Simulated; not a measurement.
# F4P2N2, r2SCAN: a self-consistent calculation at fixed positions

Program: an electronic-structure code (development build), plane waves with its own PAW datasets. The cell is strained, with displaced atoms. It was generated, and needn't be a real material.

## Input

Lengths are in Å, energies in eV and positions fractional. Keys for the starting density, mixing and convergence are left out.

```yaml
crystal:
  lattice:
    - [4.457362, 2.751179, 0.002413]
    - [4.440236, -2.723517, -0.136657]
    - [0.075078, -0.125628, -4.98137]
  atoms:
    - { symbol: F, position: [0.446384, 0.831468, 0.921063] }
    - { symbol: F, position: [0.545007, 0.188849, 0.413511] }
    - { symbol: F, position: [0.174415, 0.591336, 0.959632] }
    - { symbol: F, position: [0.81125, 0.449283, 0.437616] }
    - { symbol: P, position: [0.139281, 0.900944, 0.988017] }
    - { symbol: P, position: [0.873883, 0.115548, 0.495635] }
    - { symbol: "N", position: [0.925988, 0.097223, 0.774102] }
    - { symbol: "N", position: [0.074825, 0.916468, 0.304852] }
kpoints:
  mp_grid: { grid: [4, 4, 4], shift: [0.5, 0.5, 0.5] }
magnetization:
  spin_polarized: false
scf:
  occupations: { method: fermi_dirac }
  lower_state_search: "off"
hamiltonian:
  pseudopotentials: { kind: paw }
  xc: r2scan
basis:
  ecutwfc: 500
```

## Result

- Free energy: -5529.1436 eV per cell, -691.1429 eV per atom (its zero depends on the PAW datasets)
- Energy extrapolated to zero smearing: -5529.1436 eV per cell
- Valence electrons: 48
- k-points at the start of the run: 32
- Spin: not polarised

Electrons near each atom are the smooth valence density's integral over a sphere (radii in Å: F 0.96, P 1.39, N 1.02). The spheres may overlap, only waves up to 11 Å⁻¹ are summed, and the values aren't ionic charges.

| Atom | Electrons |
|---|---|
| F 1 | 6.87 |
| F 2 | 6.80 |
| F 3 | 6.87 |
| F 4 | 6.82 |
| P 5 | 9.40 |
| P 6 | 9.34 |
| N 7 | 5.77 |
| N 8 | 5.51 |

Long-wave Fourier components of the smooth valence density, as its integral over the cell times exp(-iG·r), in electrons:

| h k l | d, Å | Re | Im |
|---|---|---|---|
| 0 0 1 | 4.975 | -0.56 | -0.81 |
| 1 0 0 | 4.674 | 4.99 | -0.21 |
| 0 1 0 | 4.644 | 5.90 | 0.51 |
| 1 1 0 | 4.447 | 12.5 | -0.81 |
| 0 1 1 | 3.499 | -2.23 | 16.4 |
| 1 0 -1 | 3.454 | -2.11 | -15.3 |
| 1 1 1 | 3.367 | 2.54 | 0.76 |
| 1 0 1 | 3.361 | 1.59 | -14.3 |
| 0 1 -1 | 3.299 | 3.09 | 13.6 |
| 1 1 -1 | 3.267 | -3.02 | -0.01 |
| 1 -1 0 | 2.735 | -11.3 | -1.85 |
| 2 1 0 | 2.615 | 14.7 | -0.79 |
| 1 2 0 | 2.598 | 10.7 | -0.64 |
| 0 0 2 | 2.487 | 9.01 | 17.1 |

This state isn't known to be the ground state.
